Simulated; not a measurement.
# Cd2La2F12, PBEsol: a self-consistent calculation at fixed positions

Program: an electronic-structure code (development build), plane waves with its own PAW datasets. The cell is a known structure type with other elements put in, at an estimated volume. It was generated, and needn't be a real material.

## Input

Lengths are in Å, energies in eV and positions fractional. Keys for the starting density, mixing and convergence are left out.

```yaml
crystal:
  lattice:
    - [5.218448, 0.0, 0.0]
    - [0.0, 5.218448, 0.0]
    - [0.0, 0.0, 7.740115]
  atoms:
    - { symbol: Cd, position: [0.0, 0.0, 0.5] }
    - { symbol: Cd, position: [0.0, 0.0, 0.0] }
    - { symbol: La, position: [0.5, 0.5, 0.75] }
    - { symbol: La, position: [0.5, 0.5, 0.25] }
    - { symbol: F, position: [0.2, 0.262, 0.3224] }
    - { symbol: F, position: [0.738, 0.2, 0.8224] }
    - { symbol: F, position: [0.8, 0.738, 0.3224] }
    - { symbol: F, position: [0.262, 0.8, 0.8224] }
    - { symbol: F, position: [0.8, 0.738, 0.6776] }
    - { symbol: F, position: [0.262, 0.8, 0.1776] }
    - { symbol: F, position: [0.2, 0.262, 0.6776] }
    - { symbol: F, position: [0.738, 0.2, 0.1776] }
    - { symbol: F, position: [0.351, 0.693, 0.5] }
    - { symbol: F, position: [0.307, 0.351, 0.0] }
    - { symbol: F, position: [0.649, 0.307, 0.5] }
    - { symbol: F, position: [0.693, 0.649, 0.0] }
kpoints:
  mp_grid: { grid: [4, 4, 3], shift: [0.5, 0.5, 0.0] }
magnetization:
  spin_polarized: false
scf:
  occupations: { method: fermi_dirac }
  lower_state_search: "off"
hamiltonian:
  pseudopotentials: { kind: paw }
  xc: pbesol
basis:
  ecutwfc: 420
```

## Result

- Free energy: -38303.2197 eV per cell, -2393.9512 eV per atom (its zero depends on the PAW datasets)
- Energy extrapolated to zero smearing: -38303.0781 eV per cell
- Valence electrons: 146
- k-points at the start of the run: 8
- Spin: not polarised

Electrons near each atom are the smooth valence density's integral over a sphere (radii in Å: Cd 1.40, La 1.40, F 0.96). The spheres may overlap, only waves up to 11 Å⁻¹ are summed, and the values aren't ionic charges.

| Atom | Electrons |
|---|---|
| Cd 1 | 18.52 |
| Cd 2 | 18.52 |
| La 3 | 8.83 |
| La 4 | 8.83 |
| F 5 | 6.71 |
| F 6 | 6.71 |
| F 7 | 6.71 |
| F 8 | 6.71 |
| F 9 | 6.71 |
| F 10 | 6.71 |
| F 11 | 6.71 |
| F 12 | 6.71 |
| F 13 | 6.70 |
| F 14 | 6.70 |
| F 15 | 6.70 |
| F 16 | 6.70 |

Long-wave Fourier components of the smooth valence density, as its integral over the cell times exp(-iG·r), in electrons:

| h k l | d, Å | Re | Im |
|---|---|---|---|
| 0 1 0 | 5.218 | 12.7 | 0.00 |
| 1 0 0 | 5.218 | 12.7 | 0.00 |
| 0 1 1 | 4.327 | 1.20 | 0.00 |
| 0 1 -1 | 4.327 | 1.20 | 0.00 |
| 1 0 1 | 4.327 | -1.20 | 0.00 |
| 1 0 -1 | 4.327 | -1.20 | 0.00 |
| 0 0 2 | 3.870 | 13.7 | 0.00 |
| 1 1 0 | 3.690 | 44.7 | 0.00 |
| 1 -1 0 | 3.690 | 44.7 | 0.00 |
| 1 1 1 | 3.331 | 1.77 | 0.00 |
| 1 1 -1 | 3.331 | 1.77 | 0.00 |
| 1 -1 1 | 3.331 | -1.77 | 0.00 |
| 1 -1 -1 | 3.331 | -1.77 | 0.00 |
| 0 1 2 | 3.108 | 22.3 | 0.00 |

This state isn't known to be the ground state.
